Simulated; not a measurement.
# Li2Bi2F12, r2SCAN: a self-consistent calculation at fixed positions

Program: an electronic-structure code (development build), plane waves with its own PAW datasets. The cell is a slab in vacuum. It was generated, and needn't be a real material.

## Input

Lengths are in Å, energies in eV and positions fractional. Keys for the starting density, mixing and convergence are left out.

```yaml
crystal:
  lattice:
    - [5.458992, 0.0, 0.0]
    - [-2.344918, -4.726238, 0.0]
    - [0.0, 0.0, 24.74973701]
  atoms:
    - { symbol: Li, position: [0.434952, 0.614165, 0.35516684] }
    - { symbol: Li, position: [0.195821, 0.937798, 0.53319269] }
    - { symbol: Bi, position: [0.801967, 0.213785, 0.44243256] }
    - { symbol: Bi, position: [0.560234, 0.610729, 0.62414484] }
    - { symbol: F, position: [0.255558, 0.869351, 0.34343799] }
    - { symbol: F, position: [0.967028, 0.233743, 0.51898499] }
    - { symbol: F, position: [0.074787, 0.667927, 0.44421536] }
    - { symbol: F, position: [0.806137, 0.015318, 0.62179758] }
    - { symbol: F, position: [0.082774, 0.20269, 0.41072553] }
    - { symbol: F, position: [0.876221, 0.588355, 0.58852543] }
    - { symbol: F, position: [0.679773, 0.316198, 0.3715571] }
    - { symbol: F, position: [0.449703, 0.663944, 0.55140795] }
    - { symbol: F, position: [0.608755, 0.876696, 0.42975356] }
    - { symbol: F, position: [0.363971, 0.230456, 0.6138222] }
    - { symbol: F, position: [0.540718, 0.298241, 0.47646368] }
    - { symbol: F, position: [0.295306, 0.684619, 0.65656201] }
kpoints:
  mp_grid: { grid: [4, 4, 1], shift: [0.0, 0.5, 0.0] }
magnetization:
  spin_polarized: false
scf:
  occupations: { method: fermi_dirac }
  lower_state_search: "off"
hamiltonian:
  pseudopotentials: { kind: paw }
  xc: r2scan
efield:
  axis: 3
  dipole_correction: true
basis:
  ecutwfc: 500
```

## Result

- Free energy: -34941.7078 eV per cell, -2183.8567 eV per atom (its zero depends on the PAW datasets)
- Energy extrapolated to zero smearing: -34941.5970 eV per cell
- Valence electrons: 120
- k-points at the start of the run: 8
- Spin: not polarised

Electrons near each atom are the smooth valence density's integral over a sphere (radii in Å: Li 1.40, Bi 1.40, F 0.96). The spheres may overlap, only waves up to 11 Å⁻¹ are summed, and the values aren't ionic charges.

| Atom | Electrons |
|---|---|
| Li 1 | 2.42 |
| Li 2 | 2.24 |
| Bi 3 | 14.71 |
| Bi 4 | 13.83 |
| F 5 | 6.54 |
| F 6 | 6.70 |
| F 7 | 6.67 |
| F 8 | 6.72 |
| F 9 | 6.90 |
| F 10 | 6.72 |
| F 11 | 6.72 |
| F 12 | 6.76 |
| F 13 | 7.05 |
| F 14 | 6.82 |
| F 15 | 6.79 |
| F 16 | 6.79 |

Long-wave Fourier components of the smooth valence density, as the integral over the cell of the density times exp(-iG·r), in electrons:

| h k l | d, Å | Re | Im |
|---|---|---|---|
| 0 0 1 | 24.750 | -97.1 | 4.36 |
| 0 0 2 | 12.375 | 43.0 | -3.97 |
| 0 0 3 | 8.250 | 10.0 | -2.76 |
| 0 0 4 | 6.187 | -35.4 | 13.1 |
| 0 0 5 | 4.950 | 29.5 | -21.7 |
| 1 0 0 | 4.890 | -9.59 | 9.22 |
| 1 0 1 | 4.797 | 5.89 | -18.6 |
| 1 0 -1 | 4.797 | 4.25 | -2.87 |
| 0 1 0 | 4.726 | -5.78 | -3.26 |
| 0 1 1 | 4.642 | -6.67 | -2.53 |
| 0 1 -1 | 4.642 | 15.8 | 16.1 |
| 1 -1 0 | 4.558 | -8.29 | 12.2 |
| 1 0 2 | 4.548 | 2.34 | 24.0 |
| 1 0 -2 | 4.548 | 7.49 | 0.59 |

This state isn't known to be the ground state.
